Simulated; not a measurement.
# RbF3V, PBE: a self-consistent calculation at fixed positions

Program: an electronic-structure code (development build), plane waves with its own PAW datasets. The cell is strained, with displaced atoms. It was generated, and needn't be a real material.

## Input

Lengths are in Å, energies in eV and positions fractional. Keys for the starting density, mixing and convergence are left out.

```yaml
crystal:
  lattice:
    - [4.051884, 0.001152, -0.053849]
    - [0.001152, 4.177206, -0.031083]
    - [-0.053849, -0.031083, 4.095433]
  atoms:
    - { symbol: Rb, position: [0.009942, 0.996684, 0.970257] }
    - { symbol: F, position: [0.533254, 0.48135, 0.033308] }
    - { symbol: F, position: [0.015481, 0.504232, 0.564858] }
    - { symbol: F, position: [0.501382, 0.018724, 0.519781] }
    - { symbol: V, position: [0.484413, 0.473044, 0.499883] }
kpoints:
  mp_grid: { grid: [5, 4, 5], shift: [0.5, 0.0, 0.5] }
magnetization:
  spin_polarized: false
scf:
  occupations: { method: fermi_dirac }
  lower_state_search: "off"
hamiltonian:
  pseudopotentials: { kind: paw }
  xc: pbe
basis:
  ecutwfc: 420
```

## Result

- Free energy: -8607.5453 eV per cell, -1721.5091 eV per atom (its zero depends on the PAW datasets)
- Energy extrapolated to zero smearing: -8607.4234 eV per cell
- Valence electrons: 43
- k-points at the start of the run: 51
- Spin: not polarised

Electrons near each atom are the smooth valence density's integral over a sphere (radii in Å: Rb 1.40, F 0.96, V 1.40). The spheres may overlap, only waves up to 11 Å⁻¹ are summed, and the values aren't ionic charges.

| Atom | Electrons |
|---|---|
| Rb 1 | 7.53 |
| F 2 | 6.75 |
| F 3 | 6.75 |
| F 4 | 6.75 |
| V 5 | 12.68 |

Long-wave Fourier components of the smooth valence density, as its integral over the cell times exp(-iG·r), in electrons:

| h k l | d, Å | Re | Im |
|---|---|---|---|
| 0 1 0 | 4.177 | -10.3 | -2.87 |
| 0 0 1 | 4.094 | -10.1 | 2.99 |
| 1 0 0 | 4.051 | -10.3 | -0.60 |
| 0 1 -1 | 2.946 | 6.65 | 0.96 |
| 1 0 -1 | 2.918 | 6.94 | -1.22 |
| 1 1 0 | 2.908 | 6.56 | 2.88 |
| 1 -1 0 | 2.908 | 6.55 | -2.86 |
| 0 1 1 | 2.902 | 6.26 | 1.75 |
| 1 0 1 | 2.842 | 7.61 | 5.34 |
| 1 1 -1 | 2.405 | 10.0 | -0.67 |
| 1 -1 -1 | 2.380 | 9.47 | 1.87 |
| 1 -1 1 | 2.361 | 8.72 | -3.85 |
| 1 1 1 | 2.339 | 9.06 | -6.36 |
| 0 2 0 | 2.088 | 20.1 | 1.87 |

This state isn't known to be the ground state.
